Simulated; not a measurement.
# YHg, a composed functional: a self-consistent calculation at fixed positions

Program: an electronic-structure code (development build), plane waves with its own PAW datasets. The cell matches entry 1523310 of the Crystallography Open Database, at 1.009 times its volume per atom.

## Input

Lengths are in Å, energies in eV and positions fractional. Keys for the starting density, mixing and convergence are left out.

```yaml
crystal:
  lattice:
    - [3.69261704, 0.0, 0.0]
    - [0.0, 3.69261704, 0.0]
    - [0.0, 0.0, 3.69261704]
  atoms:
    - { symbol: "Y", position: [0.5, 0.5, 0.5] }
    - { symbol: Hg, position: [0.0, 0.0, 0.0] }
kpoints:
  mp_grid: { grid: [5, 5, 5], shift: [0.5, 0.5, 0.5] }
magnetization:
  spin_polarized: false
scf:
  occupations: { method: fermi_dirac, width: 0.0283 }
  lower_state_search: "off"
hamiltonian:
  pseudopotentials: { kind: paw }
  xc: { exchange: rpw86, correlation: lyp }
basis:
  ecutwfc: 420
```

## Result

- Free energy: -17766.7147 eV per cell, -8883.3574 eV per atom (its zero depends on the PAW datasets)
- Energy extrapolated to zero smearing: -17766.7106 eV per cell
- Valence electrons: 31
- k-points at the start of the run: 10
- Spin: not polarised

Electrons near each atom are the smooth valence density's integral over a sphere (radii in Å: Y 1.40, Hg 1.40). The spheres may overlap, only waves up to 11 Å⁻¹ are summed, and the values aren't ionic charges.

| Atom | Electrons |
|---|---|
| Y 1 | 8.84 |
| Hg 2 | 18.75 |

Long-wave Fourier components of the smooth valence density, as its integral over the cell times exp(-iG·r), in electrons:

| h k l | d, Å | Re | Im |
|---|---|---|---|
| 0 0 1 | 3.693 | 8.12 | 0.00 |
| 0 1 0 | 3.693 | 8.12 | 0.00 |
| 1 0 0 | 3.693 | 8.12 | 0.00 |
| 0 1 1 | 2.611 | 15.3 | 0.00 |
| 0 1 -1 | 2.611 | 15.3 | 0.00 |
| 1 0 1 | 2.611 | 15.3 | 0.00 |
| 1 0 -1 | 2.611 | 15.3 | 0.00 |
| 1 1 0 | 2.611 | 15.3 | 0.00 |
| 1 -1 0 | 2.611 | 15.3 | 0.00 |
| 1 1 1 | 2.132 | 5.12 | 0.00 |
| 1 1 -1 | 2.132 | 5.12 | 0.00 |
| 1 -1 1 | 2.132 | 5.12 | 0.00 |
| 1 -1 -1 | 2.132 | 5.12 | 0.00 |
| 0 0 2 | 1.846 | 9.06 | 0.00 |

This state isn't known to be the ground state.
